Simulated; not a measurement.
# PdO, PBE0: a self-consistent calculation at fixed positions

Program: an electronic-structure code (development build), plane waves with its own PAW datasets. The cell is a known structure type with other elements put in, then strained and with its atoms displaced. It was generated, and needn't be a real material.

## Input

Lengths are in Å, energies in eV and positions fractional. Keys for the starting density, mixing and convergence are left out.

```yaml
crystal:
  lattice:
    - [-0.010659, 2.07051, 2.111519]
    - [2.152573, -0.020462, 2.121322]
    - [2.135218, 2.062958, -0.003107]
  atoms:
    - { symbol: Pd, position: [0.485732, 0.5031, 0.527492], spin: 1.0 }
    - { symbol: O, position: [0.996204, 0.045931, 0.960905] }
kpoints:
  mp_grid: { grid: [5, 4, 5], shift: [0, 0, 0] }
magnetization:
  spin_polarized: true
scf:
  occupations: { method: cold, width: 0.0105 }
hamiltonian:
  pseudopotentials: { kind: paw }
  xc: pbe0
basis:
  ecutwfc: 420
```

## Result

The hybrid ran on the mesh above. Its free energy and density were then corrected to a 7×7×7 mesh, by adding the change that a PBE run showed between the two meshes.

- Free energy: -7538.2317 eV per cell, -3769.1159 eV per atom (its zero depends on the PAW datasets)
- Valence electrons: 24
- k-points at the start of the run: 51
- Spin: collinear
- Total spin moment of the cell: about 0.1 μB

Electrons near each atom are the smooth valence density's integral over a sphere (radii in Å: Pd 1.40, O 0.95). The spheres may overlap, only waves up to 11 Å⁻¹ are summed, and the values aren't ionic charges. The spin moments are the program's own, from other spheres that don't overlap.

| Atom | Electrons | Spin moment, μB |
|---|---|---|
| Pd 1 | 17.80 | 0.07 |
| O 2 | 5.77 | 0.04 |

Long-wave Fourier components of the smooth valence density, as the integral over the cell of the density times exp(-iG·r), in electrons:

| h k l | d, Å | Re | Im |
|---|---|---|---|
| 0 1 0 | 2.459 | -6.08 | -0.89 |
| 1 0 0 | 2.444 | -5.86 | -0.77 |
| 0 0 1 | 2.433 | -5.82 | 2.55 |
| 1 1 1 | 2.428 | -5.80 | 0.91 |
| 0 1 1 | 2.149 | 11.3 | -1.72 |
| 1 1 0 | 2.118 | 11.2 | -0.26 |
| 1 0 1 | 2.077 | 10.9 | 0.17 |
| 1 2 1 | 1.511 | 6.01 | -1.08 |
| 1 0 -1 | 1.506 | 5.87 | 0.70 |
| 1 -1 0 | 1.503 | 5.98 | 1.02 |
| 0 1 -1 | 1.487 | 5.66 | -0.26 |
| 1 1 2 | 1.484 | 5.68 | -0.73 |
| 2 1 1 | 1.478 | 5.88 | -0.05 |
| 0 2 1 | 1.297 | -1.48 | 0.16 |

A later search on this cell and these settings reached a lower state, so the state above isn't the ground state. The atoms' spin moments are those before the correction to the finer mesh.
